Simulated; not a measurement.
# O2Pa2Br6, r2SCAN: a self-consistent calculation at fixed positions

Program: an electronic-structure code (development build), plane waves with its own PAW datasets. The cell matches entry 2106490 of the Crystallography Open Database, at 1.038 times its volume per atom.

## Input

Lengths are in Å, energies in eV and positions fractional. Keys for the starting density, mixing and convergence are left out.

```yaml
crystal:
  lattice:
    - [0.0, 3.919987, 0.0]
    - [8.562503, -1.959993, 0.0]
    - [3.794722, 0.0, -8.656943]
  atoms:
    - { symbol: O, position: [0.731, 0.462, 0.579] }
    - { symbol: O, position: [0.269, 0.538, 0.421] }
    - { symbol: Pa, position: [0.196, 0.392, 0.6849] }
    - { symbol: Pa, position: [0.804, 0.608, 0.3151] }
    - { symbol: Br, position: [0.33, 0.66, 0.7505] }
    - { symbol: Br, position: [0.67, 0.34, 0.2495] }
    - { symbol: Br, position: [0.6169, 0.2338, 0.9341] }
    - { symbol: Br, position: [0.3831, 0.7662, 0.0659] }
    - { symbol: Br, position: [0.0479, 0.0958, 0.6497] }
    - { symbol: Br, position: [0.9521, 0.9042, 0.3503] }
kpoints:
  mp_grid: { grid: [5, 3, 2], shift: [0.0, 0.5, 0.0] }
magnetization:
  spin_polarized: false
scf:
  occupations: { method: gaussian, width: 0.0142 }
  lower_state_search: "off"
hamiltonian:
  pseudopotentials: { kind: paw }
  xc: r2scan
basis:
  ecutwfc: 500
```

## Result

- Free energy: -45226.9898 eV per cell, -4522.6990 eV per atom (its zero depends on the PAW datasets)
- Energy extrapolated to zero smearing: -45226.9898 eV per cell
- Valence electrons: 80
- k-points at the start of the run: 16
- Spin: not polarised

Electrons near each atom are the smooth valence density's integral over a sphere (radii in Å: O 0.95, Pa 1.40, Br 1.40). The spheres may overlap, only waves up to 11 Å⁻¹ are summed, and the values aren't ionic charges.

| Atom | Electrons |
|---|---|
| O 1 | 5.83 |
| O 2 | 5.83 |
| Pa 3 | 9.76 |
| Pa 4 | 9.76 |
| Br 5 | 6.14 |
| Br 6 | 6.14 |
| Br 7 | 6.11 |
| Br 8 | 6.11 |
| Br 9 | 6.10 |
| Br 10 | 6.10 |

Long-wave Fourier components of the smooth valence density, as its integral over the cell times exp(-iG·r), in electrons:

| h k l | d, Å | Re | Im |
|---|---|---|---|
| 0 0 1 | 8.657 | -15.0 | 0.00 |
| 0 1 0 | 7.842 | -23.1 | 0.00 |
| 0 1 1 | 7.500 | 25.2 | 0.00 |
| 0 1 -1 | 4.913 | -0.60 | 0.00 |
| 0 1 2 | 4.663 | -1.38 | 0.00 |
| 0 0 2 | 4.329 | -10.3 | 0.00 |
| 0 2 1 | 4.274 | -18.8 | 0.00 |
| 0 2 0 | 3.921 | 3.29 | 0.00 |
| 1 0 0 | 3.803 | 0.95 | 0.00 |
| 1 -1 0 | 3.803 | 0.95 | 0.00 |
| 0 2 2 | 3.750 | 7.25 | 0.00 |
| 1 0 1 | 3.614 | 2.27 | 0.00 |
| 1 -1 -1 | 3.614 | 2.27 | 0.00 |
| 1 0 -1 | 3.363 | -19.9 | 0.00 |

This state isn't known to be the ground state.
